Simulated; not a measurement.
# Cs2Mo2I6, a composed functional +U: a self-consistent calculation at fixed positions

Program: an electronic-structure code (development build), plane waves with its own PAW datasets. The cell is a crystal's, with a point defect. It was generated, and needn't be a real material.

## Input

Lengths are in Å, energies in eV and positions fractional. Keys for the starting density, mixing and convergence are left out.

```yaml
crystal:
  lattice:
    - [8.065293, 0.072149, -0.035374]
    - [-3.970164, 7.027757, 0.012464]
    - [-0.029635, -0.005052, 6.685471]
  atoms:
    - { symbol: Cs, position: [0.311833, 0.652315, 0.769282] }
    - { symbol: Cs, position: [0.667058, 0.328591, 0.235461] }
    - { symbol: Mo, position: [0.008971, 0.01188, 0.014926] }
    - { symbol: I, position: [0.006383, 0.995443, 0.479233] }
    - { symbol: I, position: [0.163331, 0.330021, 0.24558] }
    - { symbol: I, position: [0.839464, 0.161624, 0.751412] }
    - { symbol: Mo, position: [0.683733, 0.850123, 0.266517] }
    - { symbol: I, position: [0.855034, 0.690152, 0.730594] }
    - { symbol: I, position: [0.167335, 0.838426, 0.26027] }
    - { symbol: I, position: [0.322334, 0.169476, 0.754733] }
kpoints:
  mp_grid: { grid: [3, 3, 3], shift: [0.5, 0.5, 0.0] }
magnetization:
  spin_polarized: false
scf:
  occupations: { method: fermi_dirac, width: 0.0441 }
  lower_state_search: "off"
hamiltonian:
  pseudopotentials: { kind: paw }
  xc: { exchange: { b88: 0.54, pbe: 0.46 }, correlation: lyp }
  hubbard:
    projectors: all-electron-ortho-atomic
    sites: [{ species: Mo, l: d, u_eff: 0.6 }]
basis:
  ecutwfc: 420
```

## Result

- Free energy: -66398.5746 eV per cell, -6639.8575 eV per atom (its zero depends on the PAW datasets)
- Energy extrapolated to zero smearing: -66398.5438 eV per cell
- Valence electrons: 148
- k-points at the start of the run: 14
- Spin: not polarised

Electrons near each atom are the smooth valence density's integral over a sphere (radii in Å: Cs 1.40, Mo 1.40, I 1.40). The spheres may overlap, only waves up to 11 Å⁻¹ are summed, and the values aren't ionic charges.

| Atom | Electrons |
|---|---|
| Cs 1 | 6.68 |
| Cs 2 | 6.68 |
| Mo 3 | 12.53 |
| I 4 | 15.31 |
| I 5 | 15.21 |
| I 6 | 15.16 |
| Mo 7 | 12.36 |
| I 8 | 15.18 |
| I 9 | 15.22 |
| I 10 | 15.22 |

Eigenvalues of the Hubbard occupation matrices (for one spin):

- Mo 3 4d: 0.32 0.42 0.52 0.66 0.83
- Mo 7 4d: 0.30 0.40 0.58 0.62 0.77

Long-wave Fourier components of the smooth valence density, as its integral over the cell times exp(-iG·r), in electrons:

| h k l | d, Å | Re | Im |
|---|---|---|---|
| 0 1 0 | 7.063 | 37.9 | -3.58 |
| 1 0 0 | 7.058 | 42.6 | -5.32 |
| 1 -1 0 | 6.950 | 36.3 | -2.28 |
| 0 0 1 | 6.685 | -4.13 | -0.30 |
| 1 0 -1 | 4.874 | 9.63 | -0.30 |
| 0 1 -1 | 4.859 | -13.4 | -3.54 |
| 0 1 1 | 4.852 | 6.26 | -6.60 |
| 1 -1 -1 | 4.835 | -14.0 | 2.54 |
| 1 0 1 | 4.833 | -17.5 | -4.46 |
| 1 -1 1 | 4.802 | 6.55 | 2.61 |
| 1 1 0 | 4.098 | 9.80 | 4.01 |
| 1 -2 0 | 4.035 | 3.77 | 0.33 |
| 2 -1 0 | 4.032 | 9.10 | -1.77 |
| 0 2 0 | 3.531 | -16.8 | -0.46 |

This state isn't known to be the ground state.
